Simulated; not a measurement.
# KTe2Yb, PBE +U: a self-consistent calculation at fixed positions

Program: an electronic-structure code (development build), plane waves with its own PAW datasets. The cell is a known structure type with other elements put in, then strained and with its atoms displaced. It was generated, and needn't be a real material.

## Input

Lengths are in Å, energies in eV and positions fractional. Keys for the starting density, mixing and convergence are left out.

```yaml
crystal:
  lattice:
    - [2.110731, 3.878628, -0.033066]
    - [-2.226195, 3.945292, -0.051558]
    - [-2.15546, 1.252118, 8.046329]
  atoms:
    - { symbol: K, position: [0.527379, 0.913881, 0.498087] }
    - { symbol: Te, position: [0.130916, 0.510357, 0.783849] }
    - { symbol: Te, position: [0.715599, 0.57987, 0.213036] }
    - { symbol: Yb, position: [0.014065, 0.992807, 0.025977] }
kpoints:
  mp_grid: { grid: [5, 5, 3], shift: [0.0, 0.5, 0.5] }
magnetization:
  spin_polarized: true
scf:
  occupations: { method: fermi_dirac }
hamiltonian:
  pseudopotentials: { kind: paw }
  xc: pbe
  hubbard:
    projectors: all-electron-ortho-atomic
    sites: [{ species: Yb, l: f, u_eff: 3.5 }]
basis:
  ecutwfc: 420
```

## Result

- Free energy: -29296.2805 eV per cell, -7324.0701 eV per atom (its zero depends on the PAW datasets)
- Energy extrapolated to zero smearing: -29296.2212 eV per cell
- Valence electrons: 65
- k-points at the start of the run: 38
- Spin: collinear
- Total spin moment of the cell: about 0.5 μB

Electrons near each atom are the smooth valence density's integral over a sphere (radii in Å: K 1.40, Te 1.40, Yb 1.40). The spheres may overlap, only waves up to 11 Å⁻¹ are summed, and the values aren't ionic charges. The spin moments are the program's own, from other spheres that don't overlap.

| Atom | Electrons | Spin moment, μB |
|---|---|---|
| K 1 | 7.90 | 0.00 |
| Te 2 | 14.16 | 0.04 |
| Te 3 | 14.29 | 0.02 |
| Yb 4 | 22.02 | 0.40 |

Eigenvalues of the Hubbard occupation matrices (spin up; spin down):

- Yb 4 4f: 0.99 1.00 1.00 1.00 1.00 1.00 1.00; 0.61 0.99 1.00 1.00 1.00 1.00 1.00

Long-wave Fourier components of the smooth valence density, as its integral over the cell times exp(-iG·r), in electrons:

| h k l | d, Å | Re | Im |
|---|---|---|---|
| 0 0 1 | 8.068 | 20.6 | -3.67 |
| 0 0 2 | 4.034 | 2.96 | -6.36 |
| 1 1 0 | 3.873 | 2.42 | -5.18 |
| 0 1 1 | 3.783 | 13.1 | -5.28 |
| 1 0 0 | 3.698 | 17.5 | 2.11 |
| 1 1 1 | 3.698 | 2.40 | -5.97 |
| 0 1 0 | 3.679 | 2.52 | 9.94 |
| 1 0 -1 | 3.580 | 6.57 | -8.47 |
| 1 1 -1 | 3.316 | 37.6 | 6.87 |
| 0 1 2 | 3.218 | 39.7 | -6.96 |
| 1 0 1 | 3.179 | 39.1 | 4.30 |
| 0 1 -1 | 3.034 | 3.97 | 3.18 |
| 1 1 2 | 3.011 | 11.4 | -7.72 |
| 1 0 -2 | 2.967 | 0.08 | -0.65 |

This state isn't known to be the ground state.
